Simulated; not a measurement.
# Ge4Lu4, RPBE with spin-orbit coupling: a self-consistent calculation at fixed positions

Program: an electronic-structure code (development build), plane waves with its own PAW datasets. The cell is a known structure type with other elements put in, then strained and with its atoms displaced. It was generated, and needn't be a real material.

## Input

Lengths are in Å, energies in eV and positions fractional. Keys for the starting density, mixing and convergence are left out.

```yaml
crystal:
  lattice:
    - [8.014618, -0.028093, 0.007641]
    - [-0.013624, 3.913689, -0.007451]
    - [0.005516, -0.011093, 5.796921]
  atoms:
    - { symbol: Ge, position: [0.031318, 0.249153, 0.609695] }
    - { symbol: Ge, position: [0.470978, 0.750902, 0.114872] }
    - { symbol: Ge, position: [0.523503, 0.240085, 0.897933] }
    - { symbol: Ge, position: [0.974596, 0.746633, 0.38091] }
    - { symbol: Lu, position: [0.17604, 0.247005, 0.121102] }
    - { symbol: Lu, position: [0.316099, 0.744496, 0.62729] }
    - { symbol: Lu, position: [0.683456, 0.253118, 0.361026] }
    - { symbol: Lu, position: [0.820089, 0.742641, 0.876577] }
kpoints:
  mp_grid: { grid: [3, 5, 3], shift: [0.5, 0.5, 0.5] }
magnetization:
  noncollinear: true
  spin_orbit: true
scf:
  occupations: { method: fermi_dirac }
hamiltonian:
  pseudopotentials: { kind: paw_fr }
  xc: rpbe
basis:
  ecutwfc: 420
```

## Result

- Free energy: -76255.0858 eV per cell, -9531.8857 eV per atom (its zero depends on the PAW datasets)
- Energy extrapolated to zero smearing: -76255.0068 eV per cell
- Valence electrons: 156
- k-points at the start of the run: 23
- Spin: spinor wavefunctions, with every site's spin moment under 0.01 μB

Electrons near each atom are the smooth valence density's integral over a sphere (radii in Å: Ge 1.40, Lu 1.40). The spheres may overlap, only waves up to 11 Å⁻¹ are summed, and the values aren't ionic charges.

| Atom | Electrons |
|---|---|
| Ge 1 | 13.17 |
| Ge 2 | 13.21 |
| Ge 3 | 13.20 |
| Ge 4 | 13.19 |
| Lu 5 | 22.85 |
| Lu 6 | 22.83 |
| Lu 7 | 22.81 |
| Lu 8 | 22.83 |

Long-wave Fourier components of the smooth valence density, as its integral over the cell times exp(-iG·r), in electrons:

| h k l | d, Å | Re | Im |
|---|---|---|---|
| 1 0 0 | 8.014 | 1.46 | -0.71 |
| 0 0 1 | 5.797 | 2.80 | -2.20 |
| 1 0 1 | 4.701 | -8.40 | 1.57 |
| 1 0 -1 | 4.693 | -13.5 | 0.87 |
| 2 0 0 | 4.007 | -9.06 | -0.73 |
| 0 1 0 | 3.914 | -1.02 | -0.02 |
| 1 -1 0 | 3.526 | -0.98 | -0.54 |
| 1 1 0 | 3.507 | -0.38 | -1.05 |
| 2 0 1 | 3.299 | -29.9 | -1.30 |
| 2 0 -1 | 3.293 | 31.5 | 0.91 |
| 0 1 -1 | 3.249 | 26.3 | -0.82 |
| 0 1 1 | 3.238 | -24.3 | -1.75 |
| 1 -1 1 | 3.018 | 36.5 | -0.57 |
| 1 -1 -1 | 3.007 | 38.0 | -2.73 |

This state isn't known to be the ground state.
